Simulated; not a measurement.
# La2O12N6, PBE: a self-consistent calculation at fixed positions

Program: an electronic-structure code (development build), plane waves with its own PAW datasets. The cell is strained, with displaced atoms. It was generated, and needn't be a real material.

## Input

Lengths are in Å, energies in eV and positions fractional. Keys for the starting density, mixing and convergence are left out.

```yaml
crystal:
  lattice:
    - [0.063237, 0.07308, 4.04813]
    - [-5.263019, -3.051817, -1.486108]
    - [5.312286, -9.204216, -0.082147]
  atoms:
    - { symbol: La, position: [0.270338, 0.998093, 0.00208] }
    - { symbol: La, position: [0.764957, 0.4966, 0.49737] }
    - { symbol: O, position: [0.642857, 0.095623, 0.49957] }
    - { symbol: O, position: [0.161664, 0.59573, 0.004028] }
    - { symbol: O, position: [0.860631, 0.708289, 0.29438] }
    - { symbol: O, position: [0.366897, 0.214004, 0.793571] }
    - { symbol: O, position: [0.359889, 0.199397, 0.202321] }
    - { symbol: O, position: [0.854289, 0.70464, 0.703713] }
    - { symbol: O, position: [0.354915, 0.750537, 0.49897] }
    - { symbol: O, position: [0.862791, 0.256374, 0.003571] }
    - { symbol: O, position: [0.733459, 0.872867, 0.127686] }
    - { symbol: O, position: [0.23182, 0.37118, 0.629786] }
    - { symbol: O, position: [0.239209, 0.377291, 0.373437] }
    - { symbol: O, position: [0.731151, 0.865691, 0.869582] }
    - { symbol: "N", position: [0.887841, 0.461524, 0.00268] }
    - { symbol: "N", position: [0.37415, 0.95581, 0.499757] }
    - { symbol: "N", position: [0.655834, 0.773864, 0.232413] }
    - { symbol: "N", position: [0.168717, 0.273068, 0.727774] }
    - { symbol: "N", position: [0.148808, 0.270044, 0.269003] }
    - { symbol: "N", position: [0.658089, 0.773607, 0.767976] }
kpoints:
  mp_grid: { grid: [5, 3, 2], shift: [0.0, 0.0, 0.5] }
magnetization:
  spin_polarized: false
scf:
  occupations: { method: cold, width: 0.0681 }
  lower_state_search: "off"
hamiltonian:
  pseudopotentials: { kind: paw }
  xc: pbe
total_charge: -1
basis:
  ecutwfc: 420
```

## Result

- Free energy: -21593.8794 eV per cell, -1079.6940 eV per atom (its zero depends on the PAW datasets)
- Energy extrapolated to zero smearing: -21593.8756 eV per cell
- Valence electrons: 125
- k-points at the start of the run: 15
- Spin: not polarised

Electrons near each atom are the smooth valence density's integral over a sphere (radii in Å: La 1.40, O 0.95, N 1.02). The spheres may overlap, only waves up to 11 Å⁻¹ are summed, and the values aren't ionic charges.

| Atom | Electrons |
|---|---|
| La 1 | 8.21 |
| La 2 | 8.22 |
| O 3 | 6.09 |
| O 4 | 6.09 |
| O 5 | 6.08 |
| O 6 | 6.13 |
| O 7 | 5.92 |
| O 8 | 6.05 |
| O 9 | 6.00 |
| O 10 | 6.01 |
| O 11 | 5.99 |
| O 12 | 6.13 |
| O 13 | 5.95 |
| O 14 | 6.08 |
| N 15 | 6.17 |
| N 16 | 6.15 |
| N 17 | 6.13 |
| N 18 | 6.49 |
| N 19 | 5.77 |
| N 20 | 6.28 |

Long-wave Fourier components of the smooth valence density, as its integral over the cell times exp(-iG·r), in electrons:

| h k l | d, Å | Re | Im |
|---|---|---|---|
| 0 0 1 | 10.626 | -0.21 | -0.61 |
| 0 1 0 | 6.049 | -0.38 | 0.28 |
| 0 0 2 | 5.313 | 9.41 | -1.01 |
| 0 1 -1 | 5.257 | 9.76 | 0.76 |
| 0 1 1 | 5.256 | 9.93 | -0.22 |
| 0 1 -2 | 3.992 | 0.25 | 0.44 |
| 0 1 2 | 3.991 | -1.03 | -0.52 |
| 1 0 0 | 3.910 | -0.82 | -0.54 |
| 1 -1 0 | 3.758 | 9.80 | 3.75 |
| 1 0 -1 | 3.688 | 9.85 | 5.30 |
| 1 0 1 | 3.652 | 9.72 | 3.98 |
| 1 -1 -1 | 3.559 | -0.24 | -0.43 |
| 0 0 3 | 3.542 | 0.18 | -1.95 |
| 1 -1 1 | 3.527 | -0.02 | 1.45 |

This state isn't known to be the ground state.
